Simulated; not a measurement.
# Rh5Sr2B4, revPBE: a self-consistent calculation at fixed positions

Program: an electronic-structure code (development build), plane waves with its own PAW datasets. The cell matches entry 1511511 of the Crystallography Open Database, at 1.036 times its volume per atom.

## Input

Lengths are in Å, energies in eV and positions fractional. Keys for the starting density, mixing and convergence are left out.

```yaml
crystal:
  lattice:
    - [-5.601977, 0.0, 0.0]
    - [2.800989, 0.0, 5.88071]
    - [2.800989, 5.061711, 0.0]
  atoms:
    - { symbol: Rh, position: [0.25, 0.5, 0.5] }
    - { symbol: Rh, position: [0.75, 0.5, 0.5] }
    - { symbol: Rh, position: [0.0, 0.0, 0.5] }
    - { symbol: Rh, position: [0.5, 0.0, 0.5] }
    - { symbol: Rh, position: [0.5, 0.0, 0.0] }
    - { symbol: Sr, position: [0.1433, 0.2866, 0.0] }
    - { symbol: Sr, position: [0.8567, 0.7134, 0.0] }
    - { symbol: B, position: [0.465, 0.258, 0.672] }
    - { symbol: B, position: [0.793, 0.258, 0.328] }
    - { symbol: B, position: [0.535, 0.742, 0.328] }
    - { symbol: B, position: [0.207, 0.742, 0.672] }
kpoints:
  mp_grid: { grid: [4, 3, 4], shift: [0.0, 0.5, 0.0] }
magnetization:
  spin_polarized: false
scf:
  occupations: { method: fermi_dirac }
  lower_state_search: "off"
hamiltonian:
  pseudopotentials: { kind: paw }
  xc: revpbe
basis:
  ecutwfc: 420
```

## Result

- Free energy: -39772.0292 eV per cell, -3615.6390 eV per atom (its zero depends on the PAW datasets)
- Energy extrapolated to zero smearing: -39771.9714 eV per cell
- Valence electrons: 117
- k-points at the start of the run: 17
- Spin: not polarised

Electrons near each atom are the smooth valence density's integral over a sphere (radii in Å: Rh 1.40, Sr 1.40, B 1.15). The spheres may overlap, only waves up to 11 Å⁻¹ are summed, and the values aren't ionic charges.

| Atom | Electrons |
|---|---|
| Rh 1 | 16.56 |
| Rh 2 | 16.56 |
| Rh 3 | 16.44 |
| Rh 4 | 16.44 |
| Rh 5 | 16.39 |
| Sr 6 | 8.11 |
| Sr 7 | 8.11 |
| B 8 | 2.84 |
| B 9 | 2.84 |
| B 10 | 2.84 |
| B 11 | 2.84 |

Long-wave Fourier components of the smooth valence density, as its integral over the cell times exp(-iG·r), in electrons:

| h k l | d, Å | Re | Im |
|---|---|---|---|
| 0 1 0 | 5.881 | 10.9 | 0.00 |
| 0 0 1 | 5.062 | -32.6 | 0.00 |
| 1 0 0 | 4.524 | -8.33 | 0.00 |
| 1 -1 0 | 4.524 | -8.33 | 0.00 |
| 1 0 -1 | 4.524 | -8.33 | 0.00 |
| 1 -1 -1 | 4.524 | -8.33 | 0.00 |
| 0 1 1 | 3.836 | 10.2 | 0.00 |
| 0 1 -1 | 3.836 | 10.2 | 0.00 |
| 1 1 0 | 3.062 | -17.2 | 0.00 |
| 1 1 -1 | 3.062 | -17.2 | 0.00 |
| 1 -2 0 | 3.062 | -17.2 | 0.00 |
| 1 -2 -1 | 3.062 | -17.2 | 0.00 |
| 0 2 0 | 2.940 | 39.2 | 0.00 |
| 1 0 1 | 2.807 | -1.76 | 0.00 |

This state isn't known to be the ground state.
